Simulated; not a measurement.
# Er2O2Se2AuGa2, a composed functional: a self-consistent calculation at fixed positions

Program: an electronic-structure code (development build), plane waves with its own PAW datasets. The cell is a stack of two films. It was generated, and needn't be a real material.

## Input

Lengths are in Å, energies in eV and positions fractional. Keys for the starting density, mixing and convergence are left out.

```yaml
crystal:
  lattice:
    - [4.118884, 0.155397, 0.199809]
    - [0.244033, 6.64008, -0.124234]
    - [0.327226, -0.129559, 6.740047]
  atoms:
    - { symbol: Er, position: [0.706649, 0.148367, 0.141885] }
    - { symbol: Er, position: [0.307907, 0.770423, 0.432024] }
    - { symbol: O, position: [0.225236, 0.977195, 0.180848] }
    - { symbol: O, position: [0.791033, 0.927007, 0.451569] }
    - { symbol: Se, position: [0.796688, 0.584304, 0.179393] }
    - { symbol: Se, position: [0.23713, 0.322659, 0.425394] }
    - { symbol: Au, position: [0.458224, 0.219504, 0.812929] }
    - { symbol: Ga, position: [0.856382, 0.424514, 0.734392] }
    - { symbol: Ga, position: [0.810616, 0.002189, 0.804027] }
kpoints:
  mp_grid: { grid: [5, 3, 3], shift: [0.0, 0.0, 0.5] }
magnetization:
  spin_polarized: false
scf:
  occupations: { method: fermi_dirac, width: 0.0402 }
  lower_state_search: "off"
hamiltonian:
  pseudopotentials: { kind: paw }
  xc: { exchange: { slater: 0.47, rpw86: 0.53 }, correlation: pbe }
basis:
  ecutwfc: 420
```

## Result

- Free energy: -56445.5388 eV per cell, -6271.7265 eV per atom (its zero depends on the PAW datasets)
- Energy extrapolated to zero smearing: -56445.4095 eV per cell
- Valence electrons: 133
- k-points at the start of the run: 23
- Spin: not polarised

Electrons near each atom are the smooth valence density's integral over a sphere (radii in Å: Er 1.40, O 0.95, Se 1.40, Au 1.40, Ga 1.40). The spheres may overlap, only waves up to 11 Å⁻¹ are summed, and the values aren't ionic charges.

| Atom | Electrons |
|---|---|
| Er 1 | 20.20 |
| Er 2 | 20.06 |
| O 3 | 5.51 |
| O 4 | 5.51 |
| Se 5 | 14.87 |
| Se 6 | 14.95 |
| Au 7 | 18.46 |
| Ga 8 | 12.12 |
| Ga 9 | 12.98 |

Long-wave Fourier components of the smooth valence density, as its integral over the cell times exp(-iG·r), in electrons:

| h k l | d, Å | Re | Im |
|---|---|---|---|
| 0 0 1 | 6.712 | -5.93 | -11.8 |
| 0 1 0 | 6.622 | 10.6 | -20.9 |
| 0 1 -1 | 4.819 | -9.12 | -20.0 |
| 0 1 1 | 4.615 | 25.5 | -17.9 |
| 1 0 0 | 4.095 | -7.49 | 14.1 |
| 1 0 1 | 3.661 | -7.62 | 32.4 |
| 1 1 0 | 3.610 | 0.63 | 13.0 |
| 1 -1 0 | 3.369 | -18.2 | -5.19 |
| 0 0 2 | 3.356 | -18.2 | 9.32 |
| 1 0 -1 | 3.352 | 3.32 | 33.3 |
| 0 2 0 | 3.311 | -9.97 | -4.05 |
| 1 1 1 | 3.267 | -10.5 | 4.03 |
| 1 -1 1 | 3.144 | -1.68 | -11.7 |
| 1 1 -1 | 3.098 | 10.9 | 13.3 |

This state isn't known to be the ground state.
